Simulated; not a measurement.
# SnTe, a composed functional: a self-consistent calculation at fixed positions

Program: an electronic-structure code (development build), plane waves with its own PAW datasets. The cell matches entry 9008726 of the Crystallography Open Database, at 1.011 times its volume per atom.

## Input

Lengths are in Å, energies in eV and positions fractional. Keys for the starting density, mixing and convergence are left out.

```yaml
crystal:
  lattice:
    - [0.0, 3.167886, 3.167886]
    - [3.167886, 0.0, 3.167886]
    - [3.167886, 3.167886, 0.0]
  atoms:
    - { symbol: Sn, position: [0.0, 0.0, 0.0] }
    - { symbol: Te, position: [0.5, 0.5, 0.5] }
kpoints:
  mp_grid: { grid: [3, 3, 3], shift: [0, 0, 0] }
magnetization:
  spin_polarized: false
scf:
  occupations: { method: fermi_dirac, width: 0.0898 }
hamiltonian:
  pseudopotentials: { kind: paw }
  xc: { exchange: pbe, correlation: pbe, exx: { coeff: 0.191 } }
basis:
  ecutwfc: 420
```

## Result

The hybrid ran on the mesh above. Its free energy and density were then corrected to a 5×5×5 mesh, by adding the change that a PBE run showed between the two meshes.

- Free energy: -13009.9846 eV per cell, -6504.9923 eV per atom (its zero depends on the PAW datasets)
- Valence electrons: 30
- k-points at the start of the run: 4
- Spin: not polarised

Electrons near each atom are the smooth valence density's integral over a sphere (radii in Å: Sn 1.40, Te 1.40). The spheres may overlap, only waves up to 11 Å⁻¹ are summed, and the values aren't ionic charges.

| Atom | Electrons |
|---|---|
| Sn 1 | 12.01 |
| Te 2 | 14.10 |

Long-wave Fourier components of the smooth valence density, as its integral over the cell times exp(-iG·r), in electrons:

| h k l | d, Å | Re | Im |
|---|---|---|---|
| 0 0 1 | 3.658 | -1.56 | 0.00 |
| 0 1 0 | 3.658 | -1.56 | 0.00 |
| 1 0 0 | 3.658 | -1.56 | 0.00 |
| 1 1 1 | 3.658 | -1.56 | 0.00 |
| 0 1 1 | 3.168 | 18.3 | 0.00 |
| 1 0 1 | 3.168 | 18.3 | 0.00 |
| 1 1 0 | 3.168 | 18.3 | 0.00 |
| 1 2 1 | 2.240 | 12.9 | 0.00 |
| 2 1 1 | 2.240 | 12.9 | 0.00 |
| 0 1 -1 | 2.240 | 12.9 | 0.00 |
| 1 0 -1 | 2.240 | 12.9 | 0.00 |
| 1 1 2 | 2.240 | 12.9 | 0.00 |
| 1 -1 0 | 2.240 | 12.9 | 0.00 |
| 0 2 1 | 1.910 | -0.65 | 0.00 |

This state isn't known to be the ground state.
